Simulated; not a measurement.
# In2PbTe4, a composed functional: a self-consistent calculation at fixed positions

Program: an electronic-structure code (development build), plane waves with its own PAW datasets. The cell is a known structure type with other elements put in, at an estimated volume. It was generated, and needn't be a real material.

## Input

Lengths are in Å, energies in eV and positions fractional. Keys for the starting density, mixing and convergence are left out.

```yaml
crystal:
  lattice:
    - [0.0, 6.236029, 0.0]
    - [6.236029, 0.0, 0.0]
    - [3.118014, 3.118014, -6.233991]
  atoms:
    - { symbol: In, position: [0.5, 0.5, 0.0] }
    - { symbol: In, position: [0.75, 0.25, 0.5] }
    - { symbol: Pb, position: [0.0, 0.0, 0.0] }
    - { symbol: Te, position: [0.375, 0.375, 0.75] }
    - { symbol: Te, position: [0.625, 0.125, 0.25] }
    - { symbol: Te, position: [0.875, 0.875, 0.75] }
    - { symbol: Te, position: [0.125, 0.625, 0.25] }
kpoints:
  mp_grid: { grid: [2, 2, 2], shift: [0, 0, 0] }
magnetization:
  spin_polarized: false
scf:
  occupations: { method: fermi_dirac, width: 0.0792 }
hamiltonian:
  pseudopotentials: { kind: paw }
  xc:
    exchange: pbe
    correlation: pbe
    exx: { coeff: 0.297, omega: 0.311 }
basis:
  ecutwfc: 420
```

## Result

The hybrid ran on the mesh above. Its free energy and density were then corrected to a 3×3×3 mesh, by adding the change that a PBE run showed between the two meshes.

- Free energy: -51055.9994 eV per cell, -7293.7142 eV per atom (its zero depends on the PAW datasets)
- Valence electrons: 104
- k-points at the start of the run: 4
- Spin: not polarised

Electrons near each atom are the smooth valence density's integral over a sphere (radii in Å: In 1.40, Pb 1.40, Te 1.40). The spheres may overlap, only waves up to 11 Å⁻¹ are summed, and the values aren't ionic charges.

| Atom | Electrons |
|---|---|
| In 1 | 11.56 |
| In 2 | 11.56 |
| Pb 3 | 12.33 |
| Te 4 | 14.28 |
| Te 5 | 14.28 |
| Te 6 | 14.28 |
| Te 7 | 14.28 |

Long-wave Fourier components of the smooth valence density, as its integral over the cell times exp(-iG·r), in electrons:

| h k l | d, Å | Re | Im |
|---|---|---|---|
| 0 0 1 | 6.234 | 11.7 | 0.00 |
| 0 1 0 | 5.577 | 0.56 | -10.7 |
| 0 1 1 | 5.577 | 0.56 | 10.7 |
| 1 0 0 | 5.577 | 0.56 | 10.7 |
| 1 0 1 | 5.577 | 0.56 | -10.7 |
| 1 -1 0 | 4.410 | 9.98 | 0.00 |
| 1 1 1 | 4.410 | 9.98 | 0.00 |
| 1 1 2 | 3.600 | 26.1 | -43.5 |
| 1 1 0 | 3.600 | 26.1 | 43.5 |
| 1 -1 1 | 3.600 | 26.1 | 43.5 |
| 1 -1 -1 | 3.600 | 26.1 | -43.5 |
| 0 1 -1 | 3.458 | 0.23 | 8.25 |
| 1 0 -1 | 3.458 | 0.23 | -8.25 |
| 0 1 2 | 3.458 | 0.23 | -8.25 |

This state isn't known to be the ground state.
